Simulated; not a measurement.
# Ba2CuWO6, r2SCAN: a self-consistent calculation at fixed positions

Program: an electronic-structure code (development build), plane waves with its own PAW datasets. The cell matches entry 1521256 of the Crystallography Open Database, at 1.013 times its volume per atom.

## Input

Lengths are in Å, energies in eV and positions fractional. Keys for the starting density, mixing and convergence are left out.

```yaml
crystal:
  lattice:
    - [-2.79415211, 2.79415211, 4.33685632]
    - [2.79415211, -2.79415211, 4.33685632]
    - [2.79415211, 2.79415211, -4.33685632]
  atoms:
    - { symbol: Ba, position: [0.75, 0.25, 0.5] }
    - { symbol: Ba, position: [0.25, 0.75, 0.5] }
    - { symbol: Cu, position: [0.0, 0.0, 0.0] }
    - { symbol: W, position: [0.5, 0.5, 0.0] }
    - { symbol: O, position: [0.238, 0.272, 0.51] }
    - { symbol: O, position: [0.272, 0.762, 0.034] }
    - { symbol: O, position: [0.762, 0.728, 0.49] }
    - { symbol: O, position: [0.728, 0.238, 0.966] }
    - { symbol: O, position: [0.28, 0.28, 0.0] }
    - { symbol: O, position: [0.72, 0.72, 0.0] }
kpoints:
  mp_grid: { grid: [4, 4, 5], shift: [0.0, 0.0, 0.0] }
magnetization:
  spin_polarized: false
scf:
  occupations: { method: tetrahedron }
  lower_state_search: "off"
hamiltonian:
  pseudopotentials: { kind: paw }
  xc: r2scan
basis:
  ecutwfc: 500
```

## Result

- Free energy: -32378.0051 eV per cell, -3237.8005 eV per atom (its zero depends on the PAW datasets)
- Valence electrons: 89
- k-points at the start of the run: 42
- Spin: not polarised

Electrons near each atom are the smooth valence density's integral over a sphere (radii in Å: Ba 1.40, Cu 1.40, W 1.40, O 0.95). The spheres may overlap, only waves up to 11 Å⁻¹ are summed, and the values aren't ionic charges.

| Atom | Electrons |
|---|---|
| Ba 1 | 7.38 |
| Ba 2 | 7.38 |
| Cu 3 | 18.67 |
| W 4 | 13.40 |
| O 5 | 5.75 |
| O 6 | 5.75 |
| O 7 | 5.75 |
| O 8 | 5.75 |
| O 9 | 5.76 |
| O 10 | 5.76 |

Long-wave Fourier components of the smooth valence density, as its integral over the cell times exp(-iG·r), in electrons:

| h k l | d, Å | Re | Im |
|---|---|---|---|
| 0 1 0 | 4.698 | 3.82 | 0.00 |
| 0 1 -1 | 4.698 | 3.82 | 0.00 |
| 1 0 0 | 4.698 | 3.82 | 0.00 |
| 1 0 -1 | 4.698 | 3.82 | 0.00 |
| 1 1 -1 | 4.337 | 26.0 | 0.00 |
| 0 0 1 | 3.951 | 24.9 | 0.00 |
| 1 -1 0 | 3.951 | 24.9 | 0.00 |
| 0 2 -1 | 2.921 | 19.1 | 0.00 |
| 1 1 0 | 2.921 | 19.1 | 0.00 |
| 1 1 -2 | 2.921 | 19.1 | 0.00 |
| 2 0 -1 | 2.921 | 19.1 | 0.00 |
| 1 -1 1 | 2.794 | 18.4 | 0.00 |
| 1 -1 -1 | 2.794 | 18.4 | 0.00 |
| 1 2 -2 | 2.568 | 11.4 | 0.00 |

This state isn't known to be the ground state.
